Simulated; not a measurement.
# OsI2, PBE with spin-orbit coupling: a self-consistent calculation at fixed positions

Program: an electronic-structure code (development build), plane waves with its own PAW datasets. The cell is a known structure type with other elements put in, at an estimated volume. It was generated, and needn't be a real material.

## Input

Lengths are in Å, energies in eV and positions fractional. Keys for the starting density, mixing and convergence are left out.

```yaml
crystal:
  lattice:
    - [3.89445968, 0.0, 0.0]
    - [-1.94722934, 3.37270221, 0.0]
    - [-1.94722934, 1.12423374, 6.54242274]
  atoms:
    - { symbol: Os, position: [0.0, 0.0, 0.0], spin: 2, spin_axis: [-0.28147, 0.16251, 0.94571] }
    - { symbol: I, position: [0.25, 0.75, 0.75] }
    - { symbol: I, position: [0.75, 0.25, 0.25] }
kpoints:
  mp_grid: { grid: [5, 5, 3], shift: [0.5, 0.5, 0.0] }
magnetization:
  noncollinear: true
  spin_orbit: true
scf:
  occupations: { method: fermi_dirac }
hamiltonian:
  pseudopotentials: { kind: paw_fr }
  xc: pbe
basis:
  ecutwfc: 420
```

## Result

- Free energy: -26443.9568 eV per cell, -8814.6523 eV per atom (its zero depends on the PAW datasets)
- Energy extrapolated to zero smearing: -26443.9423 eV per cell
- Valence electrons: 50
- k-points at the start of the run: 38
- Spin: spinor wavefunctions, with every site's spin moment under 0.01 μB

Electrons near each atom are the smooth valence density's integral over a sphere (radii in Å: Os 1.40, I 1.40). The spheres may overlap, only waves up to 11 Å⁻¹ are summed, and the values aren't ionic charges.

| Atom | Electrons |
|---|---|
| Os 1 | 14.69 |
| I 2 | 15.12 |
| I 3 | 15.12 |

Long-wave Fourier components of the smooth valence density, as the integral over the cell of the density times exp(-iG·r), in electrons:

| h k l | d, Å | Re | Im |
|---|---|---|---|
| 0 0 1 | 6.542 | 14.1 | 0.00 |
| 0 1 0 | 3.324 | 10.0 | 0.00 |
| 1 0 0 | 3.324 | 10.0 | 0.00 |
| 1 -1 -1 | 3.324 | 10.0 | 0.00 |
| 0 0 2 | 3.271 | -11.7 | 0.00 |
| 0 1 1 | 3.190 | -11.6 | 0.00 |
| 1 0 -1 | 3.190 | -11.6 | 0.00 |
| 1 -1 0 | 3.190 | -11.6 | 0.00 |
| 0 1 -1 | 2.779 | 27.1 | 0.00 |
| 1 0 1 | 2.779 | 27.1 | 0.00 |
| 1 -1 -2 | 2.779 | 27.1 | 0.00 |
| 0 1 2 | 2.558 | 7.57 | 0.00 |
| 1 0 -2 | 2.558 | 7.57 | 0.00 |
| 1 -1 1 | 2.558 | 7.57 | 0.00 |

This state isn't known to be the ground state.
